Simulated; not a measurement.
# La4B10, r2SCAN: a self-consistent calculation at fixed positions

Program: an electronic-structure code (development build), plane waves with its own PAW datasets. The cell is a known structure type with other elements put in, at an estimated volume. It was generated, and needn't be a real material.

## Input

Lengths are in Å, energies in eV and positions fractional. Keys for the starting density, mixing and convergence are left out.

```yaml
crystal:
  lattice:
    - [3.628113, 0.0, 0.0]
    - [1.814057, -14.053933, 0.0]
    - [0.0, 0.0, -3.680717]
  atoms:
    - { symbol: La, position: [0.4322, 0.1356, 0.0] }
    - { symbol: La, position: [0.5678, 0.8644, 0.0] }
    - { symbol: La, position: [0.2975, 0.405, 0.0] }
    - { symbol: La, position: [0.7025, 0.595, 0.0] }
    - { symbol: B, position: [0.0, 0.0, 0.0] }
    - { symbol: B, position: [0.5, 0.0, 0.5] }
    - { symbol: B, position: [0.1368, 0.7264, 0.0] }
    - { symbol: B, position: [0.8632, 0.2736, 0.0] }
    - { symbol: B, position: [0.3617, 0.2766, 0.5] }
    - { symbol: B, position: [0.6383, 0.7234, 0.5] }
    - { symbol: B, position: [0.0713, 0.8574, 0.5] }
    - { symbol: B, position: [0.9287, 0.1426, 0.5] }
    - { symbol: B, position: [0.2224, 0.5552, 0.5] }
    - { symbol: B, position: [0.7776, 0.4448, 0.5] }
kpoints:
  mp_grid: { grid: [5, 2, 5], shift: [0.0, 0.5, 0.5] }
magnetization:
  spin_polarized: false
scf:
  occupations: { method: fermi_dirac }
  lower_state_search: "off"
hamiltonian:
  pseudopotentials: { kind: paw }
  xc: r2scan
basis:
  ecutwfc: 500
```

## Result

- Free energy: -26603.6050 eV per cell, -1900.2575 eV per atom (its zero depends on the PAW datasets)
- Energy extrapolated to zero smearing: -26603.4807 eV per cell
- Valence electrons: 74
- k-points at the start of the run: 15
- Spin: not polarised

Electrons near each atom are the smooth valence density's integral over a sphere (radii in Å: La 1.40, B 1.15). The spheres may overlap, only waves up to 11 Å⁻¹ are summed, and the values aren't ionic charges.

| Atom | Electrons |
|---|---|
| La 1 | 8.71 |
| La 2 | 8.71 |
| La 3 | 8.66 |
| La 4 | 8.66 |
| B 5 | 2.37 |
| B 6 | 2.36 |
| B 7 | 2.40 |
| B 8 | 2.40 |
| B 9 | 2.39 |
| B 10 | 2.39 |
| B 11 | 2.43 |
| B 12 | 2.43 |
| B 13 | 2.55 |
| B 14 | 2.55 |

Long-wave Fourier components of the smooth valence density, as its integral over the cell times exp(-iG·r), in electrons:

| h k l | d, Å | Re | Im |
|---|---|---|---|
| 0 1 0 | 14.054 | -1.39 | 0.00 |
| 0 2 0 | 7.027 | 2.39 | 0.00 |
| 0 3 0 | 4.685 | -6.53 | 0.00 |
| 0 0 1 | 3.681 | 15.2 | 0.00 |
| 1 0 0 | 3.598 | -9.38 | 0.00 |
| 1 1 0 | 3.598 | -9.38 | 0.00 |
| 0 1 1 | 3.561 | -0.50 | 0.00 |
| 0 1 -1 | 3.561 | -0.50 | 0.00 |
| 0 4 0 | 3.514 | -11.6 | 0.00 |
| 1 -1 0 | 3.383 | 3.97 | 0.00 |
| 1 2 0 | 3.383 | 3.97 | 0.00 |
| 0 2 1 | 3.260 | 0.36 | 0.00 |
| 0 2 -1 | 3.260 | 0.36 | 0.00 |
| 1 3 0 | 3.048 | -3.51 | 0.00 |

This state isn't known to be the ground state.
